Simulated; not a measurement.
# V4Te4Se4Ga, a composed functional: a self-consistent calculation at fixed positions

Program: an electronic-structure code (development build), plane waves with its own PAW datasets. The cell is a known structure type with other elements put in, at an estimated volume. It was generated, and needn't be a real material.

## Input

Lengths are in Å, energies in eV and positions fractional. Keys for the starting density, mixing and convergence are left out.

```yaml
crystal:
  lattice:
    - [0.0, 5.32534299, 5.32534299]
    - [5.32534299, 0.0, 5.32534299]
    - [5.32534299, 5.32534299, 0.0]
  atoms:
    - { symbol: V, position: [0.5985, 0.5985, 0.5985] }
    - { symbol: V, position: [0.2045, 0.5985, 0.5985] }
    - { symbol: V, position: [0.5985, 0.5985, 0.2045] }
    - { symbol: V, position: [0.5985, 0.2045, 0.5985] }
    - { symbol: Te, position: [0.86367, 0.86367, 0.86367] }
    - { symbol: Te, position: [0.40899, 0.86367, 0.86367] }
    - { symbol: Te, position: [0.86367, 0.86367, 0.40899] }
    - { symbol: Te, position: [0.86367, 0.40899, 0.86367] }
    - { symbol: Se, position: [0.36673, 0.36673, 0.36673] }
    - { symbol: Se, position: [0.89981, 0.36673, 0.36673] }
    - { symbol: Se, position: [0.36673, 0.36673, 0.89981] }
    - { symbol: Se, position: [0.36673, 0.89981, 0.36673] }
    - { symbol: Ga, position: [0.0, 0.0, 0.0] }
kpoints:
  mp_grid: { grid: [3, 3, 3], shift: [0.0, 0.0, 0.0] }
magnetization:
  spin_polarized: false
scf:
  occupations: { method: gaussian, width: 0.0127 }
  lower_state_search: "off"
hamiltonian:
  pseudopotentials: { kind: paw }
  xc:
    exchange: { pbe: { weight: 1.0, kappa: 0.476, mu: 0.1617 } }
    correlation: lyp
total_charge: -2
basis:
  ecutwfc: 420
```

## Result

- Free energy: -64707.9303 eV per cell, -4977.5331 eV per atom (its zero depends on the PAW datasets)
- Energy extrapolated to zero smearing: -64707.9271 eV per cell
- Valence electrons: 195
- k-points at the start of the run: 4
- Spin: not polarised

Electrons near each atom are the smooth valence density's integral over a sphere (radii in Å: V 1.40, Te 1.40, Se 1.40, Ga 1.40). The spheres may overlap, only waves up to 11 Å⁻¹ are summed, and the values aren't ionic charges.

| Atom | Electrons |
|---|---|
| V 1 | 12.24 |
| V 2 | 12.24 |
| V 3 | 12.24 |
| V 4 | 12.24 |
| Te 5 | 14.31 |
| Te 6 | 14.31 |
| Te 7 | 14.31 |
| Te 8 | 14.31 |
| Se 9 | 15.14 |
| Se 10 | 15.14 |
| Se 11 | 15.14 |
| Se 12 | 15.14 |
| Ga 13 | 12.48 |

Long-wave Fourier components of the smooth valence density, as its integral over the cell times exp(-iG·r), in electrons:

| h k l | d, Å | Re | Im |
|---|---|---|---|
| 0 0 1 | 6.149 | -15.0 | 9.11 |
| 0 1 0 | 6.149 | -15.0 | 9.11 |
| 1 0 0 | 6.149 | -15.0 | 9.11 |
| 1 1 1 | 6.149 | -15.0 | -9.11 |
| 0 1 1 | 5.325 | 12.5 | 0.00 |
| 1 0 1 | 5.325 | 12.5 | 0.00 |
| 1 1 0 | 5.325 | 12.5 | 0.00 |
| 0 1 -1 | 3.766 | 15.6 | 0.00 |
| 1 0 -1 | 3.766 | 15.6 | 0.00 |
| 1 1 2 | 3.766 | 15.6 | 0.00 |
| 1 -1 0 | 3.766 | 15.6 | 0.00 |
| 1 2 1 | 3.766 | 15.6 | 0.00 |
| 2 1 1 | 3.766 | 15.6 | 0.00 |
| 0 1 2 | 3.211 | 18.0 | 8.89 |

This state isn't known to be the ground state.
